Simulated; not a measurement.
# Se2Ni2Lu7, a composed functional: a self-consistent calculation at fixed positions

Program: an electronic-structure code (development build), plane waves with its own PAW datasets. The cell is a known structure type with other elements put in, at an estimated volume. It was generated, and needn't be a real material.

## Input

Lengths are in Å, energies in eV and positions fractional. Keys for the starting density, mixing and convergence are left out.

```yaml
crystal:
  lattice:
    - [-1.899308, 7.506867, 4.665792]
    - [3.798616, 0.0, 0.0]
    - [1.899308, 7.506867, -4.665792]
  atoms:
    - { symbol: Se, position: [0.3389, 0.3389, 0.6611] }
    - { symbol: Ni, position: [0.3048, 0.0684, 0.168] }
    - { symbol: Ni, position: [0.832, 0.0684, 0.6952] }
    - { symbol: Se, position: [0.7335, 0.2335, 0.2665] }
    - { symbol: Lu, position: [0.0855, 0.7312, 0.6231] }
    - { symbol: Lu, position: [0.3769, 0.7312, 0.9145] }
    - { symbol: Lu, position: [0.0, 0.0, 0.0] }
    - { symbol: Lu, position: [0.716, 0.5823, 0.5514] }
    - { symbol: Lu, position: [0.4486, 0.5823, 0.284] }
    - { symbol: Lu, position: [0.6907, 0.376, 0.9387] }
    - { symbol: Lu, position: [0.0613, 0.376, 0.3093] }
kpoints:
  mp_grid: { grid: [3, 5, 3], shift: [0.0, 0.5, 0.0] }
magnetization:
  spin_polarized: false
scf:
  occupations: { method: fermi_dirac, width: 0.0741 }
  lower_state_search: "off"
hamiltonian:
  pseudopotentials: { kind: paw }
  xc: { exchange: { b88: 0.72, slater: 0.28 }, correlation: pbesol }
total_charge: 1
basis:
  ecutwfc: 420
```

## Result

- Free energy: -125334.9224 eV per cell, -11394.0839 eV per atom (its zero depends on the PAW datasets)
- Energy extrapolated to zero smearing: -125334.8472 eV per cell
- Valence electrons: 242
- k-points at the start of the run: 16
- Spin: not polarised

Electrons near each atom are the smooth valence density's integral over a sphere (radii in Å: Se 1.40, Ni 1.38, Lu 1.40). The spheres may overlap, only waves up to 11 Å⁻¹ are summed, and the values aren't ionic charges.

| Atom | Electrons |
|---|---|
| Se 1 | 15.04 |
| Ni 2 | 17.67 |
| Ni 3 | 17.67 |
| Se 4 | 15.01 |
| Lu 5 | 22.77 |
| Lu 6 | 22.77 |
| Lu 7 | 22.70 |
| Lu 8 | 22.82 |
| Lu 9 | 22.82 |
| Lu 10 | 22.90 |
| Lu 11 | 22.90 |

Long-wave Fourier components of the smooth valence density, as its integral over the cell times exp(-iG·r), in electrons:

| h k l | d, Å | Re | Im |
|---|---|---|---|
| 0 0 1 | 7.926 | 5.95 | -1.07 |
| 1 0 0 | 7.926 | 5.95 | 1.07 |
| 1 0 1 | 7.507 | -29.8 | 0.00 |
| 1 0 -1 | 4.666 | 3.99 | -18.8 |
| 1 0 2 | 4.410 | 1.88 | 0.76 |
| 2 0 1 | 4.410 | 1.88 | -0.76 |
| 0 0 2 | 3.963 | -10.6 | -10.6 |
| 2 0 0 | 3.963 | -10.6 | 10.6 |
| 2 0 2 | 3.753 | -0.64 | 0.00 |
| 0 1 1 | 3.683 | 8.59 | 0.00 |
| 1 -1 0 | 3.683 | 8.59 | 0.00 |
| 0 1 0 | 3.518 | -23.2 | -4.96 |
| 1 -1 -1 | 3.518 | -23.2 | -4.96 |
| 0 1 2 | 3.186 | 9.48 | 3.16 |

This state isn't known to be the ground state.
